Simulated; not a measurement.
# Mn7Er4, a composed functional +U: a self-consistent calculation at fixed positions

Program: an electronic-structure code (development build), plane waves with its own PAW datasets. The cell is a crystal's, with a point defect. It was generated, and needn't be a real material.

## Input

Lengths are in Å, energies in eV and positions fractional. Keys for the starting density, mixing and convergence are left out.

```yaml
crystal:
  lattice:
    - [2.648468, 4.522707, 0.018923]
    - [-2.590927, 4.489485, -0.017632]
    - [0.059675, 0.001216, 8.457571]
  atoms:
    - { symbol: Mn, position: [0.994214, 0.969625, 0.998287] }
    - { symbol: Mn, position: [0.023452, 0.009847, 0.481855] }
    - { symbol: Mn, position: [0.849717, 0.825922, 0.243916] }
    - { symbol: Mn, position: [0.328293, 0.824302, 0.250176] }
    - { symbol: Mn, position: [0.215961, 0.133618, 0.752582] }
    - { symbol: Mn, position: [0.826775, 0.322775, 0.247235] }
    - { symbol: Mn, position: [0.692279, 0.137488, 0.744957] }
    - { symbol: Er, position: [0.314327, 0.356767, 0.024461] }
    - { symbol: Er, position: [0.653787, 0.679153, 0.535994] }
    - { symbol: Er, position: [0.329955, 0.329042, 0.445515] }
    - { symbol: Er, position: [0.676773, 0.65942, 0.931533] }
kpoints:
  mp_grid: { grid: [4, 4, 2], shift: [0.5, 0.5, 0.5] }
magnetization:
  spin_polarized: false
scf:
  occupations: { method: gaussian, width: 0.0616 }
hamiltonian:
  pseudopotentials: { kind: paw }
  xc: { exchange: r2scan, correlation: pbesol }
  hubbard:
    projectors: all-electron-ortho-atomic
    sites:
      - { species: Er, l: f, u_eff: 3.53 }
      - { species: Mn, l: d, u_eff: 3.74 }
basis:
  ecutwfc: 500
```

## Result

- Free energy: -75748.5341 eV per cell, -6886.2304 eV per atom (its zero depends on the PAW datasets)
- Energy extrapolated to zero smearing: -75748.5279 eV per cell
- Valence electrons: 193
- k-points at the start of the run: 16
- Spin: not polarised

Electrons near each atom are the smooth valence density's integral over a sphere (radii in Å: Mn 1.40, Er 1.40). The spheres may overlap, only waves up to 11 Å⁻¹ are summed, and the values aren't ionic charges.

| Atom | Electrons |
|---|---|
| Mn 1 | 14.58 |
| Mn 2 | 14.65 |
| Mn 3 | 14.64 |
| Mn 4 | 14.63 |
| Mn 5 | 14.46 |
| Mn 6 | 14.59 |
| Mn 7 | 14.44 |
| Er 8 | 20.24 |
| Er 9 | 20.23 |
| Er 10 | 20.21 |
| Er 11 | 20.22 |

Eigenvalues of the Hubbard occupation matrices (for one spin):

- Mn 1 3d: 0.10 0.12 0.87 0.89 0.91
- Mn 2 3d: 0.11 0.15 0.87 0.89 0.90
- Mn 3 3d: 0.10 0.14 0.87 0.89 0.91
- Mn 4 3d: 0.10 0.13 0.86 0.89 0.92
- Mn 5 3d: 0.09 0.11 0.86 0.92 0.92
- Mn 6 3d: 0.09 0.13 0.88 0.89 0.92
- Mn 7 3d: 0.08 0.09 0.87 0.92 0.93
- Er 8 4f: 0.00 0.95 0.96 0.98 0.99 0.99 0.99
- Er 9 4f: 0.00 0.94 0.97 0.97 0.99 0.99 0.99
- Er 10 4f: 0.00 0.95 0.97 0.97 0.99 0.99 0.99
- Er 11 4f: 0.00 0.95 0.97 0.97 0.99 0.99 0.99

Long-wave Fourier components of the smooth valence density, as its integral over the cell times exp(-iG·r), in electrons:

| h k l | d, Å | Re | Im |
|---|---|---|---|
| 0 0 1 | 8.457 | 0.24 | -12.5 |
| 1 0 0 | 4.554 | -3.23 | 6.95 |
| 1 1 0 | 4.506 | -4.04 | -8.20 |
| 0 1 0 | 4.504 | 10.6 | -4.73 |
| 0 0 2 | 4.229 | 20.0 | 12.8 |
| 1 0 1 | 4.030 | -2.34 | -10.5 |
| 0 1 -1 | 3.995 | -16.3 | -5.54 |
| 1 0 -1 | 3.989 | 11.1 | 12.5 |
| 1 1 1 | 3.977 | 7.08 | -4.89 |
| 1 1 -1 | 3.976 | -5.89 | 19.8 |
| 0 1 1 | 3.956 | 8.09 | 10.2 |
| 1 0 2 | 3.118 | -5.14 | -14.5 |
| 0 1 -2 | 3.102 | -24.8 | 9.62 |
| 1 1 2 | 3.084 | -8.74 | 6.18 |

This state isn't known to be the ground state.
